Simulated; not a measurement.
# O6RhNa2H6, r2SCAN: a self-consistent calculation at fixed positions

Program: an electronic-structure code (development build), plane waves with its own PAW datasets. The cell is a known structure type with other elements put in, at an estimated volume. It was generated, and needn't be a real material.

## Input

Lengths are in Å, energies in eV and positions fractional. Keys for the starting density, mixing and convergence are left out.

```yaml
crystal:
  lattice:
    - [2.926483, 5.068813, 0.0]
    - [-2.926483, 5.068813, 0.0]
    - [0.0, 0.0, 4.772912]
  atoms:
    - { symbol: O, position: [0.296, 0.727, 0.256] }
    - { symbol: O, position: [0.977, 0.296, 0.256] }
    - { symbol: O, position: [0.727, 0.977, 0.256] }
    - { symbol: O, position: [0.704, 0.273, 0.744] }
    - { symbol: O, position: [0.023, 0.704, 0.744] }
    - { symbol: O, position: [0.273, 0.023, 0.744] }
    - { symbol: Rh, position: [0.0, 0.0, 0.0] }
    - { symbol: Na, position: [0.3333, 0.3334, 0.0] }
    - { symbol: Na, position: [0.6667, 0.6666, 0.0] }
    - { symbol: H, position: [0.346, 0.803, 0.404] }
    - { symbol: H, position: [0.851, 0.346, 0.404] }
    - { symbol: H, position: [0.803, 0.851, 0.404] }
    - { symbol: H, position: [0.654, 0.197, 0.596] }
    - { symbol: H, position: [0.149, 0.654, 0.596] }
    - { symbol: H, position: [0.197, 0.149, 0.596] }
kpoints:
  mp_grid: { grid: [4, 4, 4], shift: [0.0, 0.0, 0.0] }
magnetization:
  spin_polarized: false
scf:
  occupations: { method: tetrahedron }
  lower_state_search: "off"
hamiltonian:
  pseudopotentials: { kind: paw }
  xc: r2scan
basis:
  ecutwfc: 500
```

## Result

- Free energy: -12901.2055 eV per cell, -860.0804 eV per atom (its zero depends on the PAW datasets)
- Valence electrons: 77
- k-points at the start of the run: 36
- Spin: not polarised

Electrons near each atom are the smooth valence density's integral over a sphere (radii in Å: O 0.95, Rh 1.40, Na 1.40, H 0.66). The spheres may overlap, only waves up to 11 Å⁻¹ are summed, and the values aren't ionic charges.

| Atom | Electrons |
|---|---|
| O 1 | 5.84 |
| O 2 | 5.84 |
| O 3 | 5.84 |
| O 4 | 5.84 |
| O 5 | 5.84 |
| O 6 | 5.84 |
| Rh 7 | 16.31 |
| Na 8 | 8.36 |
| Na 9 | 8.36 |
| H 10 | 1.09 |
| H 11 | 1.09 |
| H 12 | 1.09 |
| H 13 | 1.09 |
| H 14 | 1.09 |
| H 15 | 1.09 |

Long-wave Fourier components of the smooth valence density, as its integral over the cell times exp(-iG·r), in electrons:

| h k l | d, Å | Re | Im |
|---|---|---|---|
| 0 1 0 | 5.069 | 12.9 | 0.00 |
| 1 0 0 | 5.069 | 12.9 | 0.00 |
| 1 1 0 | 5.069 | 12.9 | 0.00 |
| 0 0 1 | 4.773 | 24.4 | 0.00 |
| 0 1 1 | 3.475 | 6.31 | 0.00 |
| 0 1 -1 | 3.475 | 1.65 | 0.00 |
| 1 0 1 | 3.475 | 6.32 | 0.00 |
| 1 0 -1 | 3.475 | 1.66 | 0.00 |
| 1 1 1 | 3.475 | 1.66 | 0.00 |
| 1 1 -1 | 3.475 | 6.32 | 0.00 |
| 1 -1 0 | 2.926 | 10.6 | 0.00 |
| 1 2 0 | 2.926 | 10.6 | 0.00 |
| 2 1 0 | 2.926 | 10.6 | 0.00 |
| 0 2 0 | 2.534 | -5.03 | 0.00 |

This state isn't known to be the ground state.
